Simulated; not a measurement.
# Be4Mo2Cl8, PBE: a self-consistent calculation at fixed positions

Program: an electronic-structure code (development build), plane waves with its own PAW datasets. The cell is a known structure type with other elements put in, then strained and with its atoms displaced. It was generated, and needn't be a real material.

## Input

Lengths are in Å, energies in eV and positions fractional. Keys for the starting density, mixing and convergence are left out.

```yaml
crystal:
  lattice:
    - [-7.310521, -0.006489, -0.007846]
    - [3.347183, -3.707539, 5.00516]
    - [-3.336465, 3.702219, 4.994038]
  atoms:
    - { symbol: Be, position: [0.724383, 0.792935, 0.817878] }
    - { symbol: Be, position: [0.244678, 0.211354, 0.172703] }
    - { symbol: Be, position: [0.02037, 0.511528, 0.488639] }
    - { symbol: Be, position: [0.495101, 0.475162, 0.495754] }
    - { symbol: Mo, position: [0.484648, 0.966654, 0.503217] }
    - { symbol: Mo, position: [0.999928, 0.468912, 0.960728] }
    - { symbol: Cl, position: [0.953256, 0.246715, 0.754787] }
    - { symbol: Cl, position: [0.450032, 0.714764, 0.247476] }
    - { symbol: Cl, position: [0.990623, 0.730187, 0.241427] }
    - { symbol: Cl, position: [0.50555, 0.240733, 0.743238] }
    - { symbol: Cl, position: [0.019309, 0.309925, 0.248588] }
    - { symbol: Cl, position: [0.489844, 0.24494, 0.262062] }
    - { symbol: Cl, position: [0.019327, 0.762955, 0.769307] }
    - { symbol: Cl, position: [0.490286, 0.730432, 0.758288] }
kpoints:
  mp_grid: { grid: [4, 3, 3], shift: [0.5, 0.0, 0.0] }
magnetization:
  spin_polarized: false
scf:
  occupations: { method: fermi_dirac }
  lower_state_search: "off"
hamiltonian:
  pseudopotentials: { kind: paw }
  xc: pbe
basis:
  ecutwfc: 420
```

## Result

- Free energy: -18916.2111 eV per cell, -1351.1579 eV per atom (its zero depends on the PAW datasets)
- Energy extrapolated to zero smearing: -18916.0109 eV per cell
- Valence electrons: 92
- k-points at the start of the run: 18
- Spin: not polarised

Electrons near each atom are the smooth valence density's integral over a sphere (radii in Å: Be 1.31, Mo 1.40, Cl 1.28). The spheres may overlap, only waves up to 11 Å⁻¹ are summed, and the values aren't ionic charges.

| Atom | Electrons |
|---|---|
| Be 1 | 2.15 |
| Be 2 | 1.88 |
| Be 3 | 1.45 |
| Be 4 | 1.23 |
| Mo 5 | 12.54 |
| Mo 6 | 12.86 |
| Cl 7 | 6.41 |
| Cl 8 | 6.23 |
| Cl 9 | 6.17 |
| Cl 10 | 6.18 |
| Cl 11 | 6.41 |
| Cl 12 | 6.28 |
| Cl 13 | 6.34 |
| Cl 14 | 6.42 |

Long-wave Fourier components of the smooth valence density, as its integral over the cell times exp(-iG·r), in electrons:

| h k l | d, Å | Re | Im |
|---|---|---|---|
| 0 1 0 | 5.959 | -5.69 | 0.28 |
| 0 0 1 | 5.953 | -0.83 | 3.09 |
| 1 -1 0 | 5.894 | -25.0 | 3.45 |
| 1 0 1 | 5.881 | 18.9 | 3.02 |
| 1 0 0 | 5.433 | -0.18 | -2.97 |
| 0 1 1 | 5.000 | -20.0 | -1.02 |
| 1 -1 1 | 4.989 | 0.06 | -1.40 |
| 0 1 -1 | 3.708 | -16.2 | -3.49 |
| 1 -1 -1 | 3.680 | 1.82 | 3.26 |
| 1 1 1 | 3.677 | 0.75 | 2.04 |
| 2 -1 1 | 3.642 | -17.8 | -5.26 |
| 1 -2 0 | 3.535 | 1.32 | -5.23 |
| 1 0 2 | 3.527 | -1.80 | 4.93 |
| 1 0 -1 | 3.240 | 20.7 | -0.41 |

This state isn't known to be the ground state.
